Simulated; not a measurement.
# Ga7P8, PBE: a self-consistent calculation at fixed positions

Program: an electronic-structure code (development build), plane waves with its own PAW datasets. The cell is a crystal's, with a point defect. It was generated, and needn't be a real material.

## Input

Lengths are in Å, energies in eV and positions fractional. Keys for the starting density, mixing and convergence are left out.

```yaml
crystal:
  lattice:
    - [0.0, 5.48410401, 5.48410401]
    - [5.48410401, 0.0, 5.48410401]
    - [5.48410401, 5.48410401, 0.0]
  atoms:
    - { symbol: Ga, position: [0.0, 0.0, 0.5] }
    - { symbol: Ga, position: [0.0, 0.5, 0.0] }
    - { symbol: Ga, position: [0.0, 0.5, 0.5] }
    - { symbol: Ga, position: [0.5, 0.0, 0.0] }
    - { symbol: Ga, position: [0.5, 0.0, 0.5] }
    - { symbol: Ga, position: [0.5, 0.5, 0.0] }
    - { symbol: Ga, position: [0.5, 0.5, 0.5] }
    - { symbol: P, position: [0.125, 0.125, 0.125], spin: 0.75 }
    - { symbol: P, position: [0.125, 0.125, 0.625], spin: 0.75 }
    - { symbol: P, position: [0.125, 0.625, 0.125], spin: 0.75 }
    - { symbol: P, position: [0.125, 0.625, 0.625] }
    - { symbol: P, position: [0.625, 0.125, 0.125], spin: 0.75 }
    - { symbol: P, position: [0.625, 0.125, 0.625] }
    - { symbol: P, position: [0.625, 0.625, 0.125] }
    - { symbol: P, position: [0.625, 0.625, 0.625] }
kpoints:
  mp_grid: { grid: [3, 3, 3], shift: [0.0, 0.0, 0.0] }
magnetization:
  spin_polarized: true
scf:
  occupations: { method: fermi_dirac }
hamiltonian:
  pseudopotentials: { kind: paw }
  xc: pbe
basis:
  ecutwfc: 420
```

## Result

- Free energy: -32529.4751 eV per cell, -2168.6317 eV per atom (its zero depends on the PAW datasets)
- Energy extrapolated to zero smearing: -32529.4185 eV per cell
- Valence electrons: 131
- k-points at the start of the run: 4
- Spin: collinear, with every site's spin moment under 0.01 μB

Electrons near each atom are the smooth valence density's integral over a sphere (radii in Å: Ga 1.40, P 1.39). The spheres may overlap, only waves up to 11 Å⁻¹ are summed, and the values aren't ionic charges.

| Atom | Electrons |
|---|---|
| Ga 1 | 12.28 |
| Ga 2 | 12.28 |
| Ga 3 | 12.28 |
| Ga 4 | 12.28 |
| Ga 5 | 12.28 |
| Ga 6 | 12.28 |
| Ga 7 | 12.27 |
| P 8 | 4.39 |
| P 9 | 4.39 |
| P 10 | 4.39 |
| P 11 | 4.63 |
| P 12 | 4.39 |
| P 13 | 4.63 |
| P 14 | 4.63 |
| P 15 | 4.63 |

Long-wave Fourier components of the smooth valence density, as its integral over the cell times exp(-iG·r), in electrons:

| h k l | d, Å | Re | Im |
|---|---|---|---|
| 0 0 1 | 6.332 | -11.7 | -0.01 |
| 0 1 0 | 6.332 | -11.7 | -0.01 |
| 1 0 0 | 6.332 | -11.7 | -0.01 |
| 1 1 1 | 6.332 | -11.7 | 0.01 |
| 0 1 1 | 5.484 | -11.3 | 0.00 |
| 1 0 1 | 5.484 | -11.3 | 0.00 |
| 1 1 0 | 5.484 | -11.3 | 0.00 |
| 0 1 -1 | 3.878 | -10.1 | 0.00 |
| 1 0 -1 | 3.878 | -10.1 | 0.00 |
| 1 1 2 | 3.878 | -10.1 | 0.00 |
| 1 2 1 | 3.878 | -10.1 | 0.00 |
| 1 -1 0 | 3.878 | -10.1 | 0.00 |
| 2 1 1 | 3.878 | -10.1 | 0.00 |
| 0 1 2 | 3.307 | -9.44 | 0.12 |

This state isn't known to be the ground state.
